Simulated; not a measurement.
# Si4Ti4, a composed functional: a self-consistent calculation at fixed positions

Program: an electronic-structure code (development build), plane waves with its own PAW datasets. The cell is a known structure type with other elements put in, at an estimated volume. It was generated, and needn't be a real material.

## Input

Lengths are in Å, energies in eV and positions fractional. Keys for the starting density, mixing and convergence are left out.

```yaml
crystal:
  lattice:
    - [7.291373, 0.0, 0.0]
    - [0.0, 3.586779, 0.0]
    - [0.0, 0.0, 5.297606]
  atoms:
    - { symbol: Si, position: [0.038, 0.25, 0.627] }
    - { symbol: Si, position: [0.462, 0.75, 0.127] }
    - { symbol: Si, position: [0.538, 0.25, 0.873] }
    - { symbol: Si, position: [0.962, 0.75, 0.373] }
    - { symbol: Ti, position: [0.1791, 0.25, 0.1169] }
    - { symbol: Ti, position: [0.3209, 0.75, 0.6169] }
    - { symbol: Ti, position: [0.6791, 0.25, 0.3831] }
    - { symbol: Ti, position: [0.8209, 0.75, 0.8831] }
kpoints:
  mp_grid: { grid: [2, 3, 2], shift: [0, 0, 0] }
magnetization:
  spin_polarized: false
scf:
  occupations: { method: fermi_dirac }
hamiltonian:
  pseudopotentials: { kind: paw }
  xc: { preset: r2scan0, exx: 0.181 }
basis:
  ecutwfc: 500
```

## Result

The hybrid ran on the mesh above. Its free energy and density were then corrected to a 3×5×4 mesh, by adding the change that an r2SCAN run showed between the two meshes.

- Free energy: -12573.1646 eV per cell, -1571.6456 eV per atom (its zero depends on the PAW datasets)
- Valence electrons: 64
- k-points at the start of the run: 8
- Spin: not polarised

Electrons near each atom are the smooth valence density's integral over a sphere (radii in Å: Si 1.40, Ti 1.40). The spheres may overlap, only waves up to 11 Å⁻¹ are summed, and the values aren't ionic charges.

| Atom | Electrons |
|---|---|
| Si 1 | 3.67 |
| Si 2 | 3.67 |
| Si 3 | 3.67 |
| Si 4 | 3.67 |
| Ti 5 | 10.64 |
| Ti 6 | 10.64 |
| Ti 7 | 10.64 |
| Ti 8 | 10.64 |

Long-wave Fourier components of the smooth valence density, as its integral over the cell times exp(-iG·r), in electrons:

| h k l | d, Å | Re | Im |
|---|---|---|---|
| 1 0 1 | 4.286 | 5.87 | 0.00 |
| 1 0 -1 | 4.286 | 5.87 | 0.00 |
| 2 0 0 | 3.646 | -14.9 | 0.00 |
| 2 0 1 | 3.003 | -13.5 | 0.00 |
| 2 0 -1 | 3.003 | 13.5 | 0.00 |
| 0 1 1 | 2.970 | -16.1 | 0.00 |
| 0 1 -1 | 2.970 | 16.1 | 0.00 |
| 1 1 1 | 2.751 | -17.3 | 0.00 |
| 1 1 -1 | 2.751 | -17.3 | 0.00 |
| 1 -1 1 | 2.751 | 17.3 | 0.00 |
| 1 -1 -1 | 2.751 | 17.3 | 0.00 |
| 0 0 2 | 2.649 | 2.61 | 0.00 |
| 2 1 0 | 2.557 | -20.4 | 0.00 |
| 2 -1 0 | 2.557 | 20.4 | 0.00 |

This state isn't known to be the ground state.
